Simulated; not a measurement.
# FeF6Rb2K, r2SCAN: a self-consistent calculation at fixed positions

Program: an electronic-structure code (development build), plane waves with its own PAW datasets. The cell is strained, with displaced atoms. It was generated, and needn't be a real material.

## Input

Lengths are in Å, energies in eV and positions fractional. Keys for the starting density, mixing and convergence are left out.

```yaml
crystal:
  lattice:
    - [0.116289, 4.593935, 4.454604]
    - [4.319408, 0.137241, 4.433652]
    - [4.278287, 4.531862, 0.178362]
  atoms:
    - { symbol: Fe, position: [0.009006, 0.004014, 0.981826], spin: 4.0 }
    - { symbol: F, position: [0.800597, 0.23117, 0.203422] }
    - { symbol: F, position: [0.192872, 0.790841, 0.22982] }
    - { symbol: F, position: [0.212152, 0.772184, 0.788722] }
    - { symbol: F, position: [0.780519, 0.228408, 0.775006] }
    - { symbol: F, position: [0.209661, 0.216475, 0.77864] }
    - { symbol: F, position: [0.76053, 0.81343, 0.210246] }
    - { symbol: Rb, position: [0.231095, 0.253414, 0.260762] }
    - { symbol: Rb, position: [0.752292, 0.750519, 0.741468] }
    - { symbol: K, position: [0.488156, 0.499969, 0.505636] }
kpoints:
  mp_grid: { grid: [4, 4, 4], shift: [0.0, 0.0, 0.5] }
magnetization:
  spin_polarized: true
scf:
  occupations: { method: fermi_dirac }
hamiltonian:
  pseudopotentials: { kind: paw }
  xc: r2scan
total_charge: 1
basis:
  ecutwfc: 500
```

## Result

- Free energy: -17457.9946 eV per cell, -1745.7995 eV per atom (its zero depends on the PAW datasets)
- Energy extrapolated to zero smearing: -17457.9525 eV per cell
- Valence electrons: 84
- k-points at the start of the run: 32
- Spin: collinear
- Total spin moment of the cell: about 4.0 μB

Electrons near each atom are the smooth valence density's integral over a sphere (radii in Å: Fe 1.40, F 0.96, Rb 1.40, K 1.40). The spheres may overlap, only waves up to 11 Å⁻¹ are summed, and the values aren't ionic charges. The spin moments are the program's own, from other spheres that don't overlap.

| Atom | Electrons | Spin moment, μB |
|---|---|---|
| Fe 1 | 16.47 | 3.26 |
| F 2 | 6.68 | 0.00 |
| F 3 | 6.70 | 0.12 |
| F 4 | 6.72 | 0.06 |
| F 5 | 6.70 | 0.12 |
| F 6 | 6.72 | 0.06 |
| F 7 | 6.67 | 0.01 |
| Rb 8 | 7.43 | 0.00 |
| Rb 9 | 7.43 | 0.00 |
| K 10 | 7.92 | 0.00 |

Long-wave Fourier components of the smooth valence density, as its integral over the cell times exp(-iG·r), in electrons:

| h k l | d, Å | Re | Im |
|---|---|---|---|
| 1 1 1 | 5.199 | 14.2 | 0.26 |
| 1 0 0 | 5.013 | 16.5 | -0.81 |
| 0 1 0 | 4.993 | 14.4 | -0.88 |
| 0 0 1 | 4.925 | 13.6 | 1.86 |
| 1 0 1 | 4.490 | 21.0 | 1.09 |
| 1 1 0 | 4.349 | 21.3 | -1.37 |
| 0 1 1 | 4.238 | 21.0 | -0.73 |
| 2 1 1 | 3.196 | 16.5 | -1.89 |
| 1 1 2 | 3.107 | 15.3 | 2.74 |
| 1 2 1 | 3.092 | 16.0 | 0.83 |
| 1 -1 0 | 3.058 | 15.5 | 1.51 |
| 0 1 -1 | 3.057 | 15.6 | -0.08 |
| 1 0 -1 | 2.982 | 15.4 | 0.26 |
| 2 1 2 | 2.741 | 2.68 | 0.38 |

This state isn't known to be the ground state.
